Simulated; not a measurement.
# Pb8Se4, a composed functional: a self-consistent calculation at fixed positions

Program: an electronic-structure code (development build), plane waves with its own PAW datasets. The cell is a known structure type with other elements put in, at an estimated volume. It was generated, and needn't be a real material.

## Input

Lengths are in Å, energies in eV and positions fractional. Keys for the starting density, mixing and convergence are left out.

```yaml
crystal:
  lattice:
    - [7.096419, 0.0, 0.0]
    - [0.0, 7.682472, 0.0]
    - [-1.077746, 0.0, 7.245955]
  atoms:
    - { symbol: Pb, position: [0.401, 0.109, 0.216] }
    - { symbol: Pb, position: [0.599, 0.609, 0.284] }
    - { symbol: Pb, position: [0.599, 0.891, 0.784] }
    - { symbol: Pb, position: [0.401, 0.391, 0.716] }
    - { symbol: Se, position: [0.214, 0.447, 0.305] }
    - { symbol: Se, position: [0.786, 0.947, 0.195] }
    - { symbol: Se, position: [0.786, 0.553, 0.695] }
    - { symbol: Se, position: [0.214, 0.053, 0.805] }
    - { symbol: Pb, position: [0.923, 0.27, 0.005] }
    - { symbol: Pb, position: [0.077, 0.77, 0.495] }
    - { symbol: Pb, position: [0.077, 0.73, 0.995] }
    - { symbol: Pb, position: [0.923, 0.23, 0.505] }
kpoints:
  mp_grid: { grid: [3, 3, 3], shift: [0.5, 0.5, 0.0] }
magnetization:
  spin_polarized: false
scf:
  occupations: { method: methfessel_paxton, width: 0.1055 }
  lower_state_search: "off"
hamiltonian:
  pseudopotentials: { kind: paw }
  xc: { exchange: r2scan, correlation: pbesol }
basis:
  ecutwfc: 500
```

## Result

- Free energy: -117420.4182 eV per cell, -9785.0348 eV per atom (its zero depends on the PAW datasets)
- Energy extrapolated to zero smearing: -117420.4176 eV per cell
- Valence electrons: 176
- k-points at the start of the run: 10
- Spin: not polarised

Electrons near each atom are the smooth valence density's integral over a sphere (radii in Å: Pb 1.40, Se 1.40). The spheres may overlap, only waves up to 11 Å⁻¹ are summed, and the values aren't ionic charges.

| Atom | Electrons |
|---|---|
| Pb 1 | 11.86 |
| Pb 2 | 11.86 |
| Pb 3 | 11.86 |
| Pb 4 | 11.86 |
| Se 5 | 14.99 |
| Se 6 | 14.99 |
| Se 7 | 14.99 |
| Se 8 | 14.99 |
| Pb 9 | 11.87 |
| Pb 10 | 11.87 |
| Pb 11 | 11.87 |
| Pb 12 | 11.87 |

Long-wave Fourier components of the smooth valence density, as its integral over the cell times exp(-iG·r), in electrons:

| h k l | d, Å | Re | Im |
|---|---|---|---|
| 1 0 0 | 7.019 | 16.7 | 0.00 |
| 0 1 1 | 5.271 | 19.6 | 0.00 |
| 0 1 -1 | 5.271 | 19.6 | 0.00 |
| 1 1 0 | 5.182 | -13.6 | 0.00 |
| 1 -1 0 | 5.182 | 13.6 | 0.00 |
| 1 1 -1 | 4.450 | -33.9 | 0.00 |
| 1 -1 -1 | 4.450 | -33.9 | 0.00 |
| 1 1 1 | 4.014 | 21.7 | 0.00 |
| 1 -1 1 | 4.014 | 21.7 | 0.00 |
| 0 2 0 | 3.841 | 11.0 | 0.00 |
| 0 0 2 | 3.623 | -34.5 | 0.00 |
| 2 0 0 | 3.510 | -12.6 | 0.00 |
| 1 0 -2 | 3.432 | 24.4 | 0.00 |
| 0 2 1 | 3.394 | -4.20 | 0.00 |

This state isn't known to be the ground state.
